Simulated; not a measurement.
# Ni2Zn2, PBE: a self-consistent calculation at fixed positions

Program: an electronic-structure code (development build), plane waves with its own PAW datasets. The cell is a known structure type with other elements put in, at an estimated volume. It was generated, and needn't be a real material.

## Input

Lengths are in Å, energies in eV and positions fractional. Keys for the starting density, mixing and convergence are left out.

```yaml
crystal:
  lattice:
    - [3.537026, 0.0, 0.0]
    - [1.768513, -4.519579, 0.0]
    - [0.0, 0.0, -3.345369]
  atoms:
    - { symbol: Ni, position: [0.426, 0.148, 0.75], spin: 1.79, spin_axis: [-0.88695, -0.05264, 0.45885] }
    - { symbol: Ni, position: [0.574, 0.852, 0.25], spin: 1.79, spin_axis: [0.64082, 0.06023, 0.76533] }
    - { symbol: Zn, position: [0.14, 0.72, 0.75] }
    - { symbol: Zn, position: [0.86, 0.28, 0.25] }
kpoints:
  mp_grid: { grid: [6, 4, 5], shift: [0.0, 0.0, 0.5] }
magnetization:
  noncollinear: true
  spin_orbit: false
scf:
  occupations: { method: fermi_dirac, width: 0.029 }
hamiltonian:
  pseudopotentials: { kind: paw }
  xc: pbe
basis:
  ecutwfc: 420
```

## Result

The moments were held by a constraint that the input above leaves out: spin_locking {"lock_directions": true}.

- Free energy: -18317.0284 eV per cell, -4579.2571 eV per atom (its zero depends on the PAW datasets)
- Energy extrapolated to zero smearing: -18317.0262 eV per cell
- Valence electrons: 60
- k-points at the start of the run: 42
- Spin: spinor wavefunctions, with every site's spin moment under 0.01 μB

Electrons near each atom are the smooth valence density's integral over a sphere (radii in Å: Ni 1.38, Zn 1.40). The spheres may overlap, only waves up to 11 Å⁻¹ are summed, and the values aren't ionic charges.

| Atom | Electrons |
|---|---|
| Ni 1 | 18.12 |
| Ni 2 | 18.12 |
| Zn 3 | 11.46 |
| Zn 4 | 11.46 |

Long-wave Fourier components of the smooth valence density, as the integral over the cell of the density times exp(-iG·r), in electrons:

| h k l | d, Å | Re | Im |
|---|---|---|---|
| 0 1 0 | 4.520 | 15.1 | 0.00 |
| 1 0 0 | 3.294 | -14.1 | 0.00 |
| 1 1 0 | 3.294 | -14.1 | 0.00 |
| 0 1 1 | 2.689 | 5.08 | 0.00 |
| 0 1 -1 | 2.689 | -5.08 | 0.00 |
| 1 0 1 | 2.347 | 21.6 | 0.00 |
| 1 0 -1 | 2.347 | -21.6 | 0.00 |
| 1 1 1 | 2.347 | -21.6 | 0.00 |
| 1 1 -1 | 2.347 | 21.6 | 0.00 |
| 1 2 0 | 2.294 | -16.5 | 0.00 |
| 1 -1 0 | 2.294 | -16.5 | 0.00 |
| 0 2 0 | 2.260 | -19.5 | 0.00 |
| 1 2 1 | 1.892 | -25.5 | 0.00 |
| 1 2 -1 | 1.892 | 25.5 | 0.00 |
